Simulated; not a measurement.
# Gd4Ga2Ge4, PBE: a self-consistent calculation at fixed positions

Program: an electronic-structure code (development build), plane waves with its own PAW datasets. The cell is a known structure type with other elements put in, then strained and with its atoms displaced. It was generated, and needn't be a real material.

## Input

Lengths are in Å, energies in eV and positions fractional. Keys for the starting density, mixing and convergence are left out.

```yaml
crystal:
  lattice:
    - [7.059635, 0.084885, -0.049388]
    - [0.084885, 7.092749, -0.003082]
    - [-0.028315, -0.001767, 4.082768]
  atoms:
    - { symbol: Gd, position: [0.167338, 0.67179, 0.495724] }
    - { symbol: Gd, position: [0.352784, 0.185856, 0.505636] }
    - { symbol: Gd, position: [0.8293, 0.320005, 0.480848] }
    - { symbol: Gd, position: [0.689154, 0.824614, 0.577037] }
    - { symbol: Ga, position: [0.019508, 0.987908, 0.01121] }
    - { symbol: Ga, position: [0.519825, 0.507003, 0.045801] }
    - { symbol: Ge, position: [0.39368, 0.877321, 0.037082] }
    - { symbol: Ge, position: [0.109344, 0.421839, 0.985277] }
    - { symbol: Ge, position: [0.612562, 0.117803, 0.976623] }
    - { symbol: Ge, position: [0.897103, 0.589381, 0.061815] }
kpoints:
  mp_grid: { grid: [3, 3, 5], shift: [0.0, 0.0, 0.5] }
magnetization:
  spin_polarized: false
scf:
  occupations: { method: fermi_dirac }
  lower_state_search: "off"
hamiltonian:
  pseudopotentials: { kind: paw }
  xc: pbe
basis:
  ecutwfc: 420
```

## Result

- Free energy: -62049.8680 eV per cell, -6204.9868 eV per atom (its zero depends on the PAW datasets)
- Energy extrapolated to zero smearing: -62048.2888 eV per cell
- Valence electrons: 154
- k-points at the start of the run: 23
- Spin: not polarised

Electrons near each atom are the smooth valence density's integral over a sphere (radii in Å: Gd 1.40, Ga 1.40, Ge 1.40). The spheres may overlap, only waves up to 11 Å⁻¹ are summed, and the values aren't ionic charges.

| Atom | Electrons |
|---|---|
| Gd 1 | 16.09 |
| Gd 2 | 15.97 |
| Gd 3 | 16.04 |
| Gd 4 | 16.01 |
| Ga 5 | 11.87 |
| Ga 6 | 11.94 |
| Ge 7 | 13.23 |
| Ge 8 | 13.80 |
| Ge 9 | 13.32 |
| Ge 10 | 13.88 |

Long-wave Fourier components of the smooth valence density, as its integral over the cell times exp(-iG·r), in electrons:

| h k l | d, Å | Re | Im |
|---|---|---|---|
| 0 1 0 | 7.091 | -4.44 | 1.70 |
| 1 0 0 | 7.058 | 0.35 | 2.24 |
| 1 1 0 | 5.063 | -17.0 | 4.29 |
| 1 -1 0 | 4.943 | -22.9 | -3.60 |
| 0 0 1 | 4.082 | 13.4 | -3.25 |
| 1 0 -1 | 3.555 | 2.97 | 2.11 |
| 0 2 0 | 3.546 | 1.84 | 0.19 |
| 0 1 -1 | 3.539 | -0.80 | -4.27 |
| 0 1 1 | 3.537 | -0.98 | 10.8 |
| 2 0 0 | 3.529 | 3.91 | -2.30 |
| 1 0 1 | 3.513 | -3.19 | -3.53 |
| 1 2 0 | 3.199 | 1.18 | 0.89 |
| 1 1 -1 | 3.194 | 10.9 | 2.15 |
| 2 1 0 | 3.190 | 9.50 | -0.14 |

This state isn't known to be the ground state.
